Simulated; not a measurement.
# H2, r2SCAN: a self-consistent calculation at fixed positions

Program: an electronic-structure code (development build), plane waves with its own PAW datasets. The system is an isolated atom, molecule or cluster in a periodic box.

## Input

Lengths are in Å, energies in eV and positions fractional. Keys for the starting density, mixing and convergence are left out.

```yaml
crystal:
  lattice:
    - [12.574654, 0.0, 0.0]
    - [0.0, 8.474906, 0.0]
    - [0.0, 0.0, 9.407364]
  atoms:
    - { symbol: H, position: [0.490144, 0.232298, 0.534114] }
    - { symbol: H, position: [0.552541, 0.216742, 0.540253] }
kpoints:
  mp_grid: { grid: [1, 1, 1], shift: [0.0, 0.0, 0.0] }
magnetization:
  spin_polarized: false
scf:
  occupations: { method: cold, width: 0.0996 }
  lower_state_search: "off"
hamiltonian:
  pseudopotentials: { kind: paw }
  xc: r2scan
basis:
  ecutwfc: 500
```

## Result

- Free energy: -31.8396 eV per cell, -15.9198 eV per atom (its zero depends on the PAW datasets)
- Energy extrapolated to zero smearing: -31.8396 eV per cell
- Valence electrons: 2
- k-points at the start of the run: 1
- Spin: not polarised

Electrons near each atom are the smooth valence density's integral over a sphere (radii in Å: H 0.66). The spheres may overlap, only waves up to 11 Å⁻¹ are summed, and the values aren't ionic charges.

| Atom | Electrons |
|---|---|
| H 1 | 0.74 |
| H 2 | 0.74 |

Long-wave Fourier components of the smooth valence density, as its integral over the cell times exp(-iG·r), in electrons:

| h k l | d, Å | Re | Im |
|---|---|---|---|
| 1 0 0 | 12.575 | -1.91 | 0.26 |
| 0 0 1 | 9.407 | -1.85 | 0.44 |
| 0 1 0 | 8.475 | 0.30 | -1.86 |
| 1 0 1 | 7.533 | 1.71 | -0.66 |
| 1 0 -1 | 7.533 | 1.83 | 0.18 |
| 1 1 0 | 7.028 | -0.05 | 1.82 |
| 1 -1 0 | 7.028 | -0.52 | -1.72 |
| 0 1 1 | 6.297 | 0.13 | 1.79 |
| 0 1 -1 | 6.297 | -0.69 | 1.65 |
| 2 0 0 | 6.287 | 1.66 | -0.46 |
| 1 1 1 | 5.630 | -0.36 | -1.70 |
| 1 1 -1 | 5.630 | 0.45 | -1.68 |
| 1 -1 1 | 5.630 | 0.86 | 1.48 |
| 1 -1 -1 | 5.630 | 0.10 | 1.72 |

This state isn't known to be the ground state.
